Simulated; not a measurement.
# Zn8Br4N4, PBE: a self-consistent calculation at fixed positions

Program: an electronic-structure code (development build), plane waves with its own PAW datasets. The cell is a known structure type with other elements put in, then strained and with its atoms displaced. It was generated, and needn't be a real material.

## Input

Lengths are in Å, energies in eV and positions fractional. Keys for the starting density, mixing and convergence are left out.

```yaml
crystal:
  lattice:
    - [6.178034, 0.117965, -0.07433]
    - [0.142127, 7.76045, 0.099069]
    - [-0.071944, 0.079587, 5.999797]
  atoms:
    - { symbol: Zn, position: [0.360487, 0.327465, 0.676208] }
    - { symbol: Zn, position: [0.635148, 0.710115, 0.192052] }
    - { symbol: Zn, position: [0.143267, 0.809445, 0.166007] }
    - { symbol: Zn, position: [0.850452, 0.189716, 0.713185] }
    - { symbol: Zn, position: [0.003337, 0.451088, 0.320007] }
    - { symbol: Zn, position: [0.968188, 0.583225, 0.792307] }
    - { symbol: Zn, position: [0.47052, 0.944873, 0.840184] }
    - { symbol: Zn, position: [0.532579, 0.054405, 0.34339] }
    - { symbol: Br, position: [0.555577, 0.618985, 0.610117] }
    - { symbol: Br, position: [0.375189, 0.371176, 0.11965] }
    - { symbol: Br, position: [0.843895, 0.149885, 0.105568] }
    - { symbol: Br, position: [0.12783, 0.862846, 0.657808] }
    - { symbol: "N", position: [0.03702, 0.393801, 0.629678] }
    - { symbol: "N", position: [0.935935, 0.611157, 0.148094] }
    - { symbol: "N", position: [0.428181, 0.879045, 0.142649] }
    - { symbol: "N", position: [0.567239, 0.135304, 0.658084] }
kpoints:
  mp_grid: { grid: [3, 3, 3], shift: [0.0, 0.0, 0.0] }
magnetization:
  spin_polarized: false
scf:
  occupations: { method: fermi_dirac }
  lower_state_search: "off"
hamiltonian:
  pseudopotentials: { kind: paw }
  xc: pbe
basis:
  ecutwfc: 420
```

## Result

- Free energy: -39224.0201 eV per cell, -2451.5013 eV per atom (its zero depends on the PAW datasets)
- Energy extrapolated to zero smearing: -39224.0199 eV per cell
- Valence electrons: 144
- k-points at the start of the run: 14
- Spin: not polarised

Electrons near each atom are the smooth valence density's integral over a sphere (radii in Å: Zn 1.40, Br 1.40, N 1.02). The spheres may overlap, only waves up to 11 Å⁻¹ are summed, and the values aren't ionic charges.

| Atom | Electrons |
|---|---|
| Zn 1 | 11.46 |
| Zn 2 | 11.68 |
| Zn 3 | 11.48 |
| Zn 4 | 11.72 |
| Zn 5 | 12.36 |
| Zn 6 | 11.58 |
| Zn 7 | 11.72 |
| Zn 8 | 11.48 |
| Br 9 | 6.14 |
| Br 10 | 6.10 |
| Br 11 | 6.20 |
| Br 12 | 6.16 |
| N 13 | 4.90 |
| N 14 | 5.02 |
| N 15 | 5.03 |
| N 16 | 4.94 |

Long-wave Fourier components of the smooth valence density, as its integral over the cell times exp(-iG·r), in electrons:

| h k l | d, Å | Re | Im |
|---|---|---|---|
| 0 1 0 | 7.754 | -1.12 | 2.36 |
| 1 0 0 | 6.173 | -2.65 | 1.36 |
| 0 0 1 | 5.997 | 1.15 | 2.39 |
| 1 1 0 | 4.921 | -26.0 | 2.52 |
| 0 1 1 | 4.806 | 25.8 | 17.6 |
| 1 -1 0 | 4.743 | -34.4 | -0.30 |
| 0 1 -1 | 4.684 | -14.9 | 17.6 |
| 1 0 -1 | 4.356 | -0.24 | -1.67 |
| 1 0 1 | 4.249 | 2.52 | 0.85 |
| 0 2 0 | 3.877 | -0.77 | 0.66 |
| 1 1 -1 | 3.809 | 9.76 | -9.82 |
| 1 1 1 | 3.799 | -3.42 | 0.04 |
| 1 -1 -1 | 3.786 | 0.11 | -4.12 |
| 1 -1 1 | 3.658 | -1.72 | -3.26 |

This state isn't known to be the ground state.
